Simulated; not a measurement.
# Y4In2Ge4, HSE06: a self-consistent calculation at fixed positions

Program: an electronic-structure code (development build), plane waves with its own PAW datasets. The cell is a known structure type with other elements put in, at an estimated volume. It was generated, and needn't be a real material.

## Input

Lengths are in Å, energies in eV and positions fractional. Keys for the starting density, mixing and convergence are left out.

```yaml
crystal:
  lattice:
    - [7.439114, 0.0, 0.0]
    - [0.0, 7.439114, 0.0]
    - [0.0, 0.0, 4.251126]
  atoms:
    - { symbol: "Y", position: [0.17813, 0.67813, 0.5] }
    - { symbol: "Y", position: [0.32187, 0.17813, 0.5] }
    - { symbol: "Y", position: [0.82187, 0.32187, 0.5] }
    - { symbol: "Y", position: [0.67813, 0.82187, 0.5] }
    - { symbol: In, position: [0.0, 0.0, 0.0] }
    - { symbol: In, position: [0.5, 0.5, 0.0] }
    - { symbol: Ge, position: [0.37847, 0.87847, 0.0] }
    - { symbol: Ge, position: [0.12153, 0.37847, 0.0] }
    - { symbol: Ge, position: [0.62153, 0.12153, 0.0] }
    - { symbol: Ge, position: [0.87847, 0.62153, 0.0] }
kpoints:
  mp_grid: { grid: [1, 1, 3], shift: [0, 0, 0] }
magnetization:
  spin_polarized: false
scf:
  occupations: { method: fermi_dirac }
hamiltonian:
  pseudopotentials: { kind: paw }
  xc: hse06
basis:
  ecutwfc: 420
```

## Result

The hybrid ran on the mesh above. Its free energy and density were then corrected to a 3×3×4 mesh, by adding the change that a PBE run showed between the two meshes.

- Free energy: -43799.4268 eV per cell, -4379.9427 eV per atom (its zero depends on the PAW datasets)
- Valence electrons: 126
- k-points at the start of the run: 2
- Spin: not polarised

Electrons near each atom are the smooth valence density's integral over a sphere (radii in Å: Y 1.40, In 1.40, Ge 1.40). The spheres may overlap, only waves up to 11 Å⁻¹ are summed, and the values aren't ionic charges.

| Atom | Electrons |
|---|---|
| Y 1 | 8.81 |
| Y 2 | 8.81 |
| Y 3 | 8.81 |
| Y 4 | 8.81 |
| In 5 | 11.40 |
| In 6 | 11.40 |
| Ge 7 | 13.04 |
| Ge 8 | 13.04 |
| Ge 9 | 13.04 |
| Ge 10 | 13.04 |

Long-wave Fourier components of the smooth valence density, as its integral over the cell times exp(-iG·r), in electrons:

| h k l | d, Å | Re | Im |
|---|---|---|---|
| 1 1 0 | 5.260 | -10.5 | 0.00 |
| 1 -1 0 | 5.260 | -10.5 | 0.00 |
| 0 0 1 | 4.251 | 36.0 | 0.00 |
| 0 2 0 | 3.720 | 3.68 | 0.00 |
| 2 0 0 | 3.720 | 3.68 | 0.00 |
| 1 2 0 | 3.327 | 12.1 | 0.00 |
| 1 -2 0 | 3.327 | -12.1 | 0.00 |
| 2 1 0 | 3.327 | -12.1 | 0.00 |
| 2 -1 0 | 3.327 | 12.1 | 0.00 |
| 1 1 1 | 3.306 | -0.54 | 0.00 |
| 1 1 -1 | 3.306 | -0.54 | 0.00 |
| 1 -1 1 | 3.306 | -0.54 | 0.00 |
| 1 -1 -1 | 3.306 | -0.54 | 0.00 |
| 0 2 1 | 2.799 | 27.5 | 0.00 |

This state isn't known to be the ground state.
